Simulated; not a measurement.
# AgCsTe2, r2SCAN: a self-consistent calculation at fixed positions

Program: an electronic-structure code (development build), plane waves with its own PAW datasets. The cell is a known structure type with other elements put in, then strained and with its atoms displaced. It was generated, and needn't be a real material.

## Input

Lengths are in Å, energies in eV and positions fractional. Keys for the starting density, mixing and convergence are left out.

```yaml
crystal:
  lattice:
    - [-0.001585, 4.05054, 0.001723]
    - [4.061888, -0.001585, -0.008512]
    - [2.046677, 2.021132, -7.875624]
  atoms:
    - { symbol: Ag, position: [0.729175, 0.29828, 0.498138] }
    - { symbol: Cs, position: [0.00036, 0.996714, 0.014249] }
    - { symbol: Te, position: [0.393549, 0.360577, 0.249273] }
    - { symbol: Te, position: [0.663698, 0.603909, 0.732127] }
kpoints:
  mp_grid: { grid: [5, 5, 3], shift: [0.0, 0.5, 0.0] }
magnetization:
  spin_polarized: false
scf:
  occupations: { method: cold, width: 0.08 }
  lower_state_search: "off"
hamiltonian:
  pseudopotentials: { kind: paw }
  xc: r2scan
basis:
  ecutwfc: 500
```

## Result

- Free energy: -27279.9553 eV per cell, -6819.9888 eV per atom (its zero depends on the PAW datasets)
- Energy extrapolated to zero smearing: -27279.9529 eV per cell
- Valence electrons: 60
- k-points at the start of the run: 38
- Spin: not polarised

Electrons near each atom are the smooth valence density's integral over a sphere (radii in Å: Ag 1.40, Cs 1.40, Te 1.40). The spheres may overlap, only waves up to 11 Å⁻¹ are summed, and the values aren't ionic charges.

| Atom | Electrons |
|---|---|
| Ag 1 | 18.06 |
| Cs 2 | 6.76 |
| Te 3 | 14.12 |
| Te 4 | 14.10 |

Long-wave Fourier components of the smooth valence density, as its integral over the cell times exp(-iG·r), in electrons:

| h k l | d, Å | Re | Im |
|---|---|---|---|
| 0 0 1 | 7.872 | -11.9 | -0.98 |
| 0 1 1 | 3.937 | -5.93 | 11.2 |
| 0 0 2 | 3.936 | -3.34 | -3.12 |
| 0 1 0 | 3.929 | -16.3 | -15.8 |
| 1 0 0 | 3.924 | -12.3 | 17.2 |
| 1 0 1 | 3.922 | -9.59 | -13.0 |
| 0 1 2 | 3.219 | 15.0 | -9.67 |
| 1 0 -1 | 3.208 | 20.0 | -16.5 |
| 0 1 -1 | 3.206 | 21.8 | 13.7 |
| 1 0 2 | 3.205 | 15.8 | 11.5 |
| 1 -1 0 | 2.869 | 8.84 | -10.4 |
| 1 1 1 | 2.867 | 8.65 | 1.60 |
| 1 -1 -1 | 2.699 | 10.8 | 5.74 |
| 1 1 2 | 2.696 | 12.7 | -2.15 |

This state isn't known to be the ground state.
